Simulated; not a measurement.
# CuWO6Ca2, revPBE: a self-consistent calculation at fixed positions

Program: an electronic-structure code (development build), plane waves with its own PAW datasets. The cell is a known structure type with other elements put in, at an estimated volume. It was generated, and needn't be a real material.

## Input

Lengths are in Å, energies in eV and positions fractional. Keys for the starting density, mixing and convergence are left out.

```yaml
crystal:
  lattice:
    - [0.0, 3.882776, 3.882776]
    - [3.882776, 0.0, 3.882776]
    - [3.882776, 3.882776, 0.0]
  atoms:
    - { symbol: Cu, position: [0.5, 0.5, 0.5] }
    - { symbol: W, position: [0.0, 0.0, 0.0] }
    - { symbol: O, position: [0.725, 0.275, 0.275] }
    - { symbol: O, position: [0.275, 0.725, 0.275] }
    - { symbol: O, position: [0.275, 0.725, 0.725] }
    - { symbol: O, position: [0.725, 0.275, 0.725] }
    - { symbol: O, position: [0.275, 0.275, 0.725] }
    - { symbol: O, position: [0.725, 0.725, 0.275] }
    - { symbol: Ca, position: [0.25, 0.25, 0.25] }
    - { symbol: Ca, position: [0.75, 0.75, 0.75] }
kpoints:
  mp_grid: { grid: [4, 4, 4], shift: [0.0, 0.0, 0.0] }
magnetization:
  spin_polarized: true
  magnetic_field: 72.93
scf:
  occupations: { method: fermi_dirac }
hamiltonian:
  pseudopotentials: { kind: paw }
  xc: revpbe
basis:
  ecutwfc: 420
```

## Result

- Free energy: -24074.5108 eV per cell, -2407.4511 eV per atom (its zero depends on the PAW datasets)
- Energy extrapolated to zero smearing: -24074.4182 eV per cell
- Valence electrons: 89
- k-points at the start of the run: 8
- Spin: collinear
- Total spin moment of the cell: about 1.5 μB

Electrons near each atom are the smooth valence density's integral over a sphere (radii in Å: Cu 1.40, W 1.40, O 0.95, Ca 1.40). The spheres may overlap, only waves up to 11 Å⁻¹ are summed, and the values aren't ionic charges. The spin moments are the program's own, from other spheres that don't overlap.

| Atom | Electrons | Spin moment, μB |
|---|---|---|
| Cu 1 | 22.13 | 0.53 |
| W 2 | 12.29 | 0.34 |
| O 3 | 5.72 | 0.05 |
| O 4 | 5.72 | 0.05 |
| O 5 | 5.72 | 0.05 |
| O 6 | 5.72 | 0.05 |
| O 7 | 5.72 | 0.05 |
| O 8 | 5.72 | 0.05 |
| Ca 9 | 8.33 | 0.00 |
| Ca 10 | 8.33 | 0.00 |

Long-wave Fourier components of the smooth valence density, as its integral over the cell times exp(-iG·r), in electrons:

| h k l | d, Å | Re | Im |
|---|---|---|---|
| 0 0 1 | 4.483 | -11.5 | 0.00 |
| 0 1 0 | 4.483 | -11.5 | 0.00 |
| 1 0 0 | 4.483 | -11.5 | 0.00 |
| 1 1 1 | 4.483 | -11.5 | 0.00 |
| 0 1 1 | 3.883 | 22.1 | 0.00 |
| 1 0 1 | 3.883 | 22.1 | 0.00 |
| 1 1 0 | 3.883 | 22.1 | 0.00 |
| 0 1 -1 | 2.745 | 22.9 | 0.00 |
| 1 0 -1 | 2.745 | 22.9 | 0.00 |
| 1 1 2 | 2.745 | 22.9 | 0.00 |
| 1 2 1 | 2.745 | 22.9 | 0.00 |
| 1 -1 0 | 2.745 | 22.9 | 0.00 |
| 2 1 1 | 2.745 | 22.9 | 0.00 |
| 0 2 1 | 2.341 | -6.40 | 0.00 |

This state isn't known to be the ground state.
